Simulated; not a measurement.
# Sn2Nb2Rh2, PBE: a self-consistent calculation at fixed positions

Program: an electronic-structure code (development build), plane waves with its own PAW datasets. The cell is strained, with displaced atoms. It was generated, and needn't be a real material.

## Input

Lengths are in Å, energies in eV and positions fractional. Keys for the starting density, mixing and convergence are left out.

```yaml
crystal:
  lattice:
    - [-3.009977, -0.031352, 2.97255]
    - [3.031112, 0.017139, 2.993686]
    - [0.04849, 5.881613, -0.014213]
  atoms:
    - { symbol: Sn, position: [0.001619, 0.493784, 0.251153] }
    - { symbol: Sn, position: [0.499842, 0.988201, 0.743341] }
    - { symbol: Nb, position: [0.001255, 0.003086, 0.992188] }
    - { symbol: Nb, position: [0.483404, 0.478692, 0.491874] }
    - { symbol: Rh, position: [0.995765, 0.008238, 0.493214] }
    - { symbol: Rh, position: [0.495365, 0.521012, 0.990761] }
kpoints:
  mp_grid: { grid: [4, 4, 3], shift: [0.5, 0.0, 0.0] }
magnetization:
  spin_polarized: false
scf:
  occupations: { method: fermi_dirac }
  lower_state_search: "off"
hamiltonian:
  pseudopotentials: { kind: paw }
  xc: pbe
basis:
  ecutwfc: 420
```

## Result

- Free energy: -33954.9988 eV per cell, -5659.1665 eV per atom (its zero depends on the PAW datasets)
- Energy extrapolated to zero smearing: -33954.9000 eV per cell
- Valence electrons: 88
- k-points at the start of the run: 24
- Spin: not polarised

Electrons near each atom are the smooth valence density's integral over a sphere (radii in Å: Sn 1.40, Nb 1.40, Rh 1.40). The spheres may overlap, only waves up to 11 Å⁻¹ are summed, and the values aren't ionic charges.

| Atom | Electrons |
|---|---|
| Sn 1 | 13.11 |
| Sn 2 | 13.12 |
| Nb 3 | 11.49 |
| Nb 4 | 11.56 |
| Rh 5 | 16.55 |
| Rh 6 | 16.51 |

Long-wave Fourier components of the smooth valence density, as the integral over the cell of the density times exp(-iG·r), in electrons:

| h k l | d, Å | Re | Im |
|---|---|---|---|
| 0 0 1 | 5.881 | -0.60 | 0.20 |
| 0 1 0 | 4.260 | 0.15 | 0.03 |
| 1 0 0 | 4.230 | 0.04 | -1.18 |
| 0 1 1 | 3.463 | -9.72 | 20.9 |
| 1 0 -1 | 3.458 | -7.91 | 18.7 |
| 0 1 -1 | 3.437 | -7.32 | -14.6 |
| 1 0 1 | 3.410 | -8.09 | -18.3 |
| 1 -1 0 | 3.020 | 18.5 | 3.48 |
| 1 1 0 | 2.983 | 18.2 | -0.81 |
| 0 0 2 | 2.941 | 18.0 | 2.90 |
| 1 -1 -1 | 2.705 | 0.46 | 0.87 |
| 1 -1 1 | 2.669 | 0.04 | 1.16 |
| 1 1 -1 | 2.666 | 0.00 | -2.44 |
| 1 1 1 | 2.655 | 0.92 | -2.10 |

This state isn't known to be the ground state.
